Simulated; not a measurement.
# Au4I4As4Pb, r2SCAN: a self-consistent calculation at fixed positions

Program: an electronic-structure code (development build), plane waves with its own PAW datasets. The cell is a crystal's, with a point defect. It was generated, and needn't be a real material.

## Input

Lengths are in Å, energies in eV and positions fractional. Keys for the starting density, mixing and convergence are left out.

```yaml
crystal:
  lattice:
    - [9.03201, -0.010936, -0.035749]
    - [-0.005183, 4.277071, 0.022074]
    - [-0.713591, 0.052209, 9.898303]
  atoms:
    - { symbol: Au, position: [0.092755, 0.035948, 0.164417] }
    - { symbol: Au, position: [0.397703, 0.493994, 0.303929] }
    - { symbol: Au, position: [0.895364, 0.992909, 0.779366] }
    - { symbol: Au, position: [0.584772, 0.509876, 0.686367] }
    - { symbol: I, position: [0.273524, 0.518167, 0.933622] }
    - { symbol: I, position: [0.228572, 0.014919, 0.596028] }
    - { symbol: I, position: [0.714369, 0.481618, 0.076715] }
    - { symbol: I, position: [0.790611, 0.983684, 0.410185] }
    - { symbol: As, position: [0.344837, 0.146848, 0.152284] }
    - { symbol: As, position: [0.123099, 0.610034, 0.378059] }
    - { symbol: As, position: [0.640673, 0.819522, 0.883816] }
    - { symbol: As, position: [0.865465, 0.38285, 0.641247] }
    - { symbol: Pb, position: [0.926926, 0.365143, 0.293576] }
kpoints:
  mp_grid: { grid: [2, 4, 2], shift: [0.5, 0.5, 0.0] }
magnetization:
  spin_polarized: false
scf:
  occupations: { method: fermi_dirac }
  lower_state_search: "off"
hamiltonian:
  pseudopotentials: { kind: paw }
  xc: r2scan
total_charge: -1
basis:
  ecutwfc: 500
```

## Result

- Free energy: -114124.4434 eV per cell, -8778.8033 eV per atom (its zero depends on the PAW datasets)
- Energy extrapolated to zero smearing: -114124.3253 eV per cell
- Valence electrons: 219
- k-points at the start of the run: 8
- Spin: not polarised

Electrons near each atom are the smooth valence density's integral over a sphere (radii in Å: Au 1.40, I 1.40, As 1.40, Pb 1.40). The spheres may overlap, only waves up to 11 Å⁻¹ are summed, and the values aren't ionic charges.

| Atom | Electrons |
|---|---|
| Au 1 | 18.07 |
| Au 2 | 18.03 |
| Au 3 | 18.02 |
| Au 4 | 17.82 |
| I 5 | 15.06 |
| I 6 | 15.05 |
| I 7 | 15.22 |
| I 8 | 15.34 |
| As 9 | 14.48 |
| As 10 | 14.37 |
| As 11 | 14.11 |
| As 12 | 14.31 |
| Pb 13 | 12.78 |

Long-wave Fourier components of the smooth valence density, as its integral over the cell times exp(-iG·r), in electrons:

| h k l | d, Å | Re | Im |
|---|---|---|---|
| 0 0 1 | 9.895 | -2.30 | -12.0 |
| 1 0 0 | 9.006 | 13.8 | 4.36 |
| 1 0 -1 | 6.927 | 16.3 | 6.43 |
| 1 0 1 | 6.422 | -48.5 | -12.5 |
| 0 0 2 | 4.947 | -31.7 | -4.70 |
| 2 0 0 | 4.503 | -29.1 | 10.4 |
| 1 0 -2 | 4.482 | -0.50 | -6.82 |
| 0 1 0 | 4.277 | -12.7 | -8.86 |
| 2 0 -1 | 4.221 | -15.0 | -6.79 |
| 1 0 2 | 4.204 | -13.5 | -3.48 |
| 2 0 1 | 3.986 | 0.08 | -15.1 |
| 0 1 1 | 3.941 | -15.9 | 8.79 |
| 0 1 -1 | 3.911 | 13.5 | -4.33 |
| 1 -1 0 | 3.866 | 34.4 | 7.07 |

This state isn't known to be the ground state.
